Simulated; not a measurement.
# LaIr3B2, r2SCAN0: a self-consistent calculation at fixed positions

Program: an electronic-structure code (development build), plane waves with its own PAW datasets. The cell matches entry 1510723 of the Crystallography Open Database, at 0.978 times its volume per atom.

## Input

Lengths are in Å, energies in eV and positions fractional. Keys for the starting density, mixing and convergence are left out.

```yaml
crystal:
  lattice:
    - [5.50108027, 0.0, 0.0]
    - [-2.75054014, 4.76407644, 0.0]
    - [0.0, 0.0, 3.09243481]
  atoms:
    - { symbol: La, position: [0.0, 0.0, 0.0] }
    - { symbol: Ir, position: [0.5, 0.0, 0.5], spin: 1.0 }
    - { symbol: Ir, position: [0.5, 0.5, 0.5], spin: -1.0 }
    - { symbol: Ir, position: [0.0, 0.5, 0.5], spin: 1.0 }
    - { symbol: B, position: [0.3333, 0.6667, 0.0] }
    - { symbol: B, position: [0.6666, 0.3333, 0.0] }
kpoints:
  mp_grid: { grid: [4, 4, 6], shift: [0, 0, 0] }
magnetization:
  spin_polarized: true
scf:
  occupations: { method: fermi_dirac, width: 0.0679 }
hamiltonian:
  pseudopotentials: { kind: paw }
  xc: r2scan0
basis:
  ecutwfc: 500
```

## Result

- Free energy: -42417.0946 eV per cell, -7069.5158 eV per atom (its zero depends on the PAW datasets)
- Energy extrapolated to zero smearing: -42417.0931 eV per cell
- Valence electrons: 68
- k-points at the start of the run: 40
- Spin: collinear
- Total spin moment of the cell: about 0.2 μB

Electrons near each atom are the smooth valence density's integral over a sphere (radii in Å: La 1.40, Ir 1.40, B 1.15). The spheres may overlap, only waves up to 11 Å⁻¹ are summed, and the values aren't ionic charges. The spin moments are the program's own, from other spheres that don't overlap.

| Atom | Electrons | Spin moment, μB |
|---|---|---|
| La 1 | 8.32 | -0.01 |
| Ir 2 | 16.41 | 0.20 |
| Ir 3 | 16.41 | -0.21 |
| Ir 4 | 16.41 | 0.20 |
| B 5 | 3.15 | 0.00 |
| B 6 | 3.15 | 0.00 |

Long-wave Fourier components of the smooth valence density, as its integral over the cell times exp(-iG·r), in electrons:

| h k l | d, Å | Re | Im |
|---|---|---|---|
| 0 1 0 | 4.764 | -8.72 | 0.00 |
| 1 -1 0 | 4.764 | -8.72 | 0.00 |
| 1 0 0 | 4.764 | -8.72 | 0.00 |
| 0 0 1 | 3.092 | -23.8 | 0.00 |
| 1 -2 0 | 2.751 | -3.70 | 0.00 |
| 1 1 0 | 2.751 | -3.70 | 0.00 |
| 2 -1 0 | 2.751 | -3.70 | 0.00 |
| 0 1 1 | 2.594 | 10.4 | 0.00 |
| 0 1 -1 | 2.594 | 10.4 | 0.00 |
| 1 -1 1 | 2.594 | 10.4 | 0.00 |
| 1 -1 -1 | 2.594 | 10.4 | 0.00 |
| 1 0 1 | 2.594 | 10.4 | 0.00 |
| 1 0 -1 | 2.594 | 10.4 | 0.00 |
| 0 2 0 | 2.382 | 24.1 | 0.00 |

This state isn't known to be the ground state.
